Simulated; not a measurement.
# Ba2Hg2P2F2, Hartree-Fock: a self-consistent calculation at fixed positions

Program: an electronic-structure code (development build), plane waves with its own PAW datasets. The cell is a known structure type with other elements put in, then strained and with its atoms displaced. It was generated, and needn't be a real material.

## Input

Lengths are in Å, energies in eV and positions fractional. Keys for the starting density, mixing and convergence are left out.

```yaml
crystal:
  lattice:
    - [4.229283, -0.035276, -0.048659]
    - [-0.035276, 4.465103, -0.046712]
    - [-0.11072, -0.106289, 10.400425]
  atoms:
    - { symbol: Ba, position: [0.27897, 0.273294, 0.320194] }
    - { symbol: Ba, position: [0.751208, 0.698442, 0.68368] }
    - { symbol: Hg, position: [0.278908, 0.779341, 0.985851] }
    - { symbol: Hg, position: [0.700309, 0.23771, 0.005578] }
    - { symbol: P, position: [0.751346, 0.712258, 0.16273] }
    - { symbol: P, position: [0.261345, 0.222047, 0.848698] }
    - { symbol: F, position: [0.244146, 0.748464, 0.49931] }
    - { symbol: F, position: [0.748499, 0.256851, 0.482143] }
kpoints:
  mp_grid: { grid: [3, 3, 1], shift: [0, 0, 0] }
magnetization:
  spin_polarized: false
scf:
  occupations: { method: cold, width: 0.2731 }
hamiltonian:
  pseudopotentials: { kind: paw }
  xc: hf
basis:
  ecutwfc: 420
```

## Result

The hybrid ran on the mesh above. Its free energy and density were then corrected to a 4×4×2 mesh, by adding the change that a PBE run showed between the two meshes.

- Free energy: -42219.0830 eV per cell, -5277.3854 eV per atom (its zero depends on the PAW datasets)
- Valence electrons: 84
- k-points at the start of the run: 5
- Spin: not polarised

Electrons near each atom are the smooth valence density's integral over a sphere (radii in Å: Ba 1.40, Hg 1.40, P 1.39, F 0.96). The spheres may overlap, only waves up to 11 Å⁻¹ are summed, and the values aren't ionic charges.

| Atom | Electrons |
|---|---|
| Ba 1 | 7.25 |
| Ba 2 | 7.22 |
| Hg 3 | 18.64 |
| Hg 4 | 18.67 |
| P 5 | 4.46 |
| P 6 | 4.66 |
| F 7 | 6.80 |
| F 8 | 6.81 |

Long-wave Fourier components of the smooth valence density, as its integral over the cell times exp(-iG·r), in electrons:

| h k l | d, Å | Re | Im |
|---|---|---|---|
| 0 0 1 | 10.397 | 22.0 | 0.04 |
| 0 0 2 | 5.198 | 35.0 | 3.78 |
| 0 1 0 | 4.464 | 0.96 | -0.52 |
| 1 0 0 | 4.228 | -8.52 | -0.43 |
| 0 1 -1 | 4.133 | 12.0 | -0.81 |
| 0 1 1 | 4.071 | -1.48 | 0.21 |
| 1 0 -1 | 3.948 | -5.48 | -1.04 |
| 1 0 1 | 3.886 | -8.82 | 0.13 |
| 0 0 3 | 3.466 | 18.7 | 0.31 |
| 0 1 -2 | 3.422 | -3.69 | -2.21 |
| 0 1 2 | 3.352 | 12.6 | 1.18 |
| 1 0 -2 | 3.317 | -17.9 | 0.06 |
| 1 0 2 | 3.245 | 5.83 | -1.65 |
| 1 -1 0 | 3.095 | -26.0 | -5.81 |

This state isn't known to be the ground state.
